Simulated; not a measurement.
# Bi4In4Sn2Al6, r2SCAN: a self-consistent calculation at fixed positions

Program: an electronic-structure code (development build), plane waves with its own PAW datasets. The cell is a stack of two films. It was generated, and needn't be a real material.

## Input

Lengths are in Å, energies in eV and positions fractional. Keys for the starting density, mixing and convergence are left out.

```yaml
crystal:
  lattice:
    - [4.412062, 0.005627, -0.001466]
    - [0.006845, 5.362757, 0.0023]
    - [-0.005262, 0.006785, 15.804222]
  atoms:
    - { symbol: Bi, position: [0.198322, 0.538372, 0.078829] }
    - { symbol: Bi, position: [0.196073, 0.531502, 0.400755] }
    - { symbol: Bi, position: [0.405543, 0.035801, 0.24014] }
    - { symbol: Bi, position: [0.453243, 0.019561, 0.558981] }
    - { symbol: In, position: [0.803181, 0.022301, 0.080358] }
    - { symbol: In, position: [0.813495, 0.036315, 0.404372] }
    - { symbol: In, position: [0.808564, 0.525908, 0.241945] }
    - { symbol: In, position: [0.806384, 0.525986, 0.556666] }
    - { symbol: Sn, position: [0.553449, 0.891326, 0.695717] }
    - { symbol: Sn, position: [0.569178, 0.37998, 0.870295] }
    - { symbol: Al, position: [0.099869, 0.135245, 0.777753] }
    - { symbol: Al, position: [0.066938, 0.622122, 0.953262] }
    - { symbol: Al, position: [0.582745, 0.386585, 0.695177] }
    - { symbol: Al, position: [0.548423, 0.87328, 0.873155] }
    - { symbol: Al, position: [0.071413, 0.636812, 0.775999] }
    - { symbol: Al, position: [0.065592, 0.142618, 0.955969] }
kpoints:
  mp_grid: { grid: [4, 4, 2], shift: [0.5, 0.0, 0.0] }
magnetization:
  spin_polarized: false
scf:
  occupations: { method: cold, width: 0.1837 }
  lower_state_search: "off"
hamiltonian:
  pseudopotentials: { kind: paw }
  xc: r2scan
basis:
  ecutwfc: 500
```

## Result

- Free energy: -87401.5490 eV per cell, -5462.5968 eV per atom (its zero depends on the PAW datasets)
- Energy extrapolated to zero smearing: -87401.5440 eV per cell
- Valence electrons: 158
- k-points at the start of the run: 16
- Spin: not polarised

Electrons near each atom are the smooth valence density's integral over a sphere (radii in Å: Bi 1.40, In 1.40, Sn 1.40, Al 1.40). The spheres may overlap, only waves up to 11 Å⁻¹ are summed, and the values aren't ionic charges.

| Atom | Electrons |
|---|---|
| Bi 1 | 13.19 |
| Bi 2 | 12.84 |
| Bi 3 | 12.80 |
| Bi 4 | 13.20 |
| In 5 | 11.52 |
| In 6 | 11.38 |
| In 7 | 11.35 |
| In 8 | 11.51 |
| Sn 9 | 12.80 |
| Sn 10 | 12.52 |
| Al 11 | 2.16 |
| Al 12 | 2.77 |
| Al 13 | 2.29 |
| Al 14 | 2.16 |
| Al 15 | 2.13 |
| Al 16 | 2.30 |

Long-wave Fourier components of the smooth valence density, as its integral over the cell times exp(-iG·r), in electrons:

| h k l | d, Å | Re | Im |
|---|---|---|---|
| 0 0 1 | 15.804 | -10.1 | -11.6 |
| 0 0 2 | 7.902 | 2.97 | -7.42 |
| 0 1 0 | 5.363 | 0.31 | -0.02 |
| 0 0 3 | 5.268 | -4.82 | -0.74 |
| 0 1 1 | 5.080 | -9.65 | -2.97 |
| 0 1 -1 | 5.077 | -7.19 | -8.34 |
| 0 1 2 | 4.439 | 4.93 | -15.7 |
| 0 1 -2 | 4.436 | -17.0 | 10.6 |
| 1 0 0 | 4.412 | -15.5 | 13.4 |
| 1 0 -1 | 4.250 | 10.7 | 14.7 |
| 1 0 1 | 4.249 | -1.06 | -24.6 |
| 0 0 4 | 3.951 | -7.83 | -9.86 |
| 1 0 -2 | 3.853 | 11.4 | -6.61 |
| 1 0 2 | 3.851 | 17.5 | 2.47 |

This state isn't known to be the ground state.
